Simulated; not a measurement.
# Cr2P2, PBE +U: a self-consistent calculation at fixed positions

Program: an electronic-structure code (development build), plane waves with its own PAW datasets. The cell is a known structure type with other elements put in, at an estimated volume. It was generated, and needn't be a real material.

## Input

Lengths are in Å, energies in eV and positions fractional. Keys for the starting density, mixing and convergence are left out.

```yaml
crystal:
  lattice:
    - [5.06693495, 2.53346747, 2.53346747]
    - [2.53346747, 5.06693495, 2.53346747]
    - [2.53346747, 2.53346747, 5.06693495]
  atoms:
    - { symbol: Cr, position: [0.0, 0.0, 0.0], spin: 3.0 }
    - { symbol: Cr, position: [0.5, 0.5, 0.5], spin: 3.0 }
    - { symbol: P, position: [0.25, 0.25, 0.25] }
    - { symbol: P, position: [0.75, 0.75, 0.75] }
kpoints:
  mp_grid: { grid: [6, 6, 6], shift: [0.0, 0.0, 0.0] }
magnetization:
  spin_polarized: true
scf:
  occupations: { method: fermi_dirac, width: 0.0636 }
hamiltonian:
  pseudopotentials: { kind: paw }
  xc: pbe
  hubbard:
    projectors: all-electron-ortho-atomic
    sites: [{ species: Cr, l: d, u_eff: 4.47 }]
basis:
  ecutwfc: 420
```

## Result

- Free energy: -8262.3719 eV per cell, -2065.5930 eV per atom (its zero depends on the PAW datasets)
- Energy extrapolated to zero smearing: -8262.3581 eV per cell
- Valence electrons: 38
- k-points at the start of the run: 32
- Spin: collinear
- Total spin moment of the cell: about 6.3 μB

Electrons near each atom are the smooth valence density's integral over a sphere (radii in Å: Cr 1.40, P 1.39). The spheres may overlap, only waves up to 11 Å⁻¹ are summed, and the values aren't ionic charges. The spin moments are the program's own, from other spheres that don't overlap.

| Atom | Electrons | Spin moment, μB |
|---|---|---|
| Cr 1 | 13.22 | 3.35 |
| Cr 2 | 13.22 | 3.35 |
| P 3 | 4.65 | -0.43 |
| P 4 | 4.65 | -0.43 |

Long-wave Fourier components of the smooth valence density, as the integral over the cell of the density times exp(-iG·r), in electrons:

| h k l | d, Å | Re | Im |
|---|---|---|---|
| 1 1 0 | 2.925 | 15.0 | 0.00 |
| 0 1 1 | 2.925 | 15.0 | 0.00 |
| 1 0 1 | 2.925 | 15.0 | 0.00 |
| 2 2 2 | 2.925 | 15.0 | 0.00 |
| 1 1 2 | 2.534 | 18.8 | 0.00 |
| 1 2 1 | 2.534 | 18.8 | 0.00 |
| 2 1 1 | 2.534 | 18.8 | 0.00 |
| 1 0 -1 | 1.791 | 11.8 | 0.00 |
| 0 1 -1 | 1.791 | 11.8 | 0.00 |
| 1 -1 0 | 1.791 | 11.8 | 0.00 |
| 3 3 2 | 1.791 | 11.8 | 0.00 |
| 3 2 3 | 1.791 | 11.8 | 0.00 |
| 2 3 3 | 1.791 | 11.8 | 0.00 |
| 0 0 2 | 1.528 | 9.73 | 0.00 |

This state isn't known to be the ground state.
